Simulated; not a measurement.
# In3Tb, r2SCAN: a self-consistent calculation at fixed positions

Program: an electronic-structure code (development build), plane waves with its own PAW datasets. The cell is a known structure type with other elements put in, at an estimated volume. It was generated, and needn't be a real material.

## Input

Lengths are in Å, energies in eV and positions fractional. Keys for the starting density, mixing and convergence are left out.

```yaml
crystal:
  lattice:
    - [4.670995, 0.0, 0.0]
    - [0.0, 4.670995, 0.0]
    - [0.0, 0.0, 4.670995]
  atoms:
    - { symbol: In, position: [0.0, 0.5, 0.5] }
    - { symbol: In, position: [0.5, 0.0, 0.5] }
    - { symbol: In, position: [0.5, 0.5, 0.0] }
    - { symbol: Tb, position: [0.0, 0.0, 0.0] }
kpoints:
  mp_grid: { grid: [4, 4, 4], shift: [0.0, 0.0, 0.0] }
magnetization:
  spin_polarized: false
scf:
  occupations: { method: fermi_dirac }
  lower_state_search: standard
hamiltonian:
  pseudopotentials: { kind: paw }
  xc: r2scan
basis:
  ecutwfc: 500
```

## Result

- Free energy: -26788.9979 eV per cell, -6697.2495 eV per atom (its zero depends on the PAW datasets)
- Energy extrapolated to zero smearing: -26788.9210 eV per cell
- Valence electrons: 58
- k-points at the start of the run: 36 (the crystal's symmetry wasn't imposed)
- Spin: not polarised

Electrons near each atom are the smooth valence density's integral over a sphere (radii in Å: In 1.40, Tb 1.40). The spheres may overlap, only waves up to 11 Å⁻¹ are summed, and the values aren't ionic charges.

| Atom | Electrons |
|---|---|
| In 1 | 11.45 |
| In 2 | 11.45 |
| In 3 | 11.45 |
| Tb 4 | 16.80 |

Long-wave Fourier components of the smooth valence density, as its integral over the cell times exp(-iG·r), in electrons:

| h k l | d, Å | Re | Im |
|---|---|---|---|
| 0 0 1 | 4.671 | 4.88 | 0.00 |
| 0 1 0 | 4.671 | 4.88 | 0.00 |
| 1 0 0 | 4.671 | 4.88 | 0.00 |
| 0 1 1 | 3.303 | 4.13 | 0.00 |
| 0 1 -1 | 3.303 | 4.13 | 0.00 |
| 1 0 1 | 3.303 | 4.13 | 0.00 |
| 1 0 -1 | 3.303 | 4.13 | 0.00 |
| 1 1 0 | 3.303 | 4.13 | 0.00 |
| 1 -1 0 | 3.303 | 4.13 | 0.00 |
| 1 1 1 | 2.697 | 31.0 | 0.00 |
| 1 1 -1 | 2.697 | 31.0 | 0.00 |
| 1 -1 1 | 2.697 | 31.0 | 0.00 |
| 1 -1 -1 | 2.697 | 31.0 | 0.00 |
| 0 0 2 | 2.336 | 26.7 | 0.00 |

This state isn't known to be the ground state.
